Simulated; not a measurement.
# F6RuNa, PBE: a self-consistent calculation at fixed positions

Program: an electronic-structure code (development build), plane waves with its own PAW datasets. The cell is a known structure type with other elements put in, at an estimated volume. It was generated, and needn't be a real material.

## Input

Lengths are in Å, energies in eV and positions fractional. Keys for the starting density, mixing and convergence are left out.

```yaml
crystal:
  lattice:
    - [0.0, 4.061382, 4.061382]
    - [4.061382, 0.0, 4.061382]
    - [4.061382, 4.061382, 0.0]
  atoms:
    - { symbol: F, position: [0.788, 0.212, 0.212] }
    - { symbol: F, position: [0.212, 0.788, 0.212] }
    - { symbol: F, position: [0.212, 0.788, 0.788] }
    - { symbol: F, position: [0.788, 0.212, 0.788] }
    - { symbol: F, position: [0.212, 0.212, 0.788] }
    - { symbol: F, position: [0.788, 0.788, 0.212] }
    - { symbol: Ru, position: [0.0, 0.0, 0.0] }
    - { symbol: Na, position: [0.5, 0.5, 0.5] }
kpoints:
  mp_grid: { grid: [4, 4, 4], shift: [0.0, 0.0, 0.0] }
magnetization:
  spin_polarized: false
scf:
  occupations: { method: fermi_dirac }
  lower_state_search: "off"
hamiltonian:
  pseudopotentials: { kind: paw }
  xc: pbe
basis:
  ecutwfc: 420
```

## Result

- Free energy: -12211.9686 eV per cell, -1526.4961 eV per atom (its zero depends on the PAW datasets)
- Energy extrapolated to zero smearing: -12211.7768 eV per cell
- Valence electrons: 67
- k-points at the start of the run: 8
- Spin: not polarised

Electrons near each atom are the smooth valence density's integral over a sphere (radii in Å: F 0.96, Ru 1.40, Na 1.40). The spheres may overlap, only waves up to 11 Å⁻¹ are summed, and the values aren't ionic charges.

| Atom | Electrons |
|---|---|
| F 1 | 6.84 |
| F 2 | 6.84 |
| F 3 | 6.84 |
| F 4 | 6.84 |
| F 5 | 6.84 |
| F 6 | 6.84 |
| Ru 7 | 18.79 |
| Na 8 | 8.28 |

Long-wave Fourier components of the smooth valence density, as the integral over the cell of the density times exp(-iG·r), in electrons:

| h k l | d, Å | Re | Im |
|---|---|---|---|
| 0 0 1 | 4.690 | 13.7 | 0.00 |
| 0 1 0 | 4.690 | 13.7 | 0.00 |
| 1 0 0 | 4.690 | 13.7 | 0.00 |
| 1 1 1 | 4.690 | 13.7 | 0.00 |
| 0 1 1 | 4.061 | 32.4 | 0.00 |
| 1 0 1 | 4.061 | 32.4 | 0.00 |
| 1 1 0 | 4.061 | 32.4 | 0.00 |
| 1 2 1 | 2.872 | 7.23 | 0.00 |
| 2 1 1 | 2.872 | 7.23 | 0.00 |
| 0 1 -1 | 2.872 | 7.23 | 0.00 |
| 1 0 -1 | 2.872 | 7.23 | 0.00 |
| 1 1 2 | 2.872 | 7.23 | 0.00 |
| 1 -1 0 | 2.872 | 7.23 | 0.00 |
| 0 1 2 | 2.449 | -0.18 | 0.00 |

This state isn't known to be the ground state.
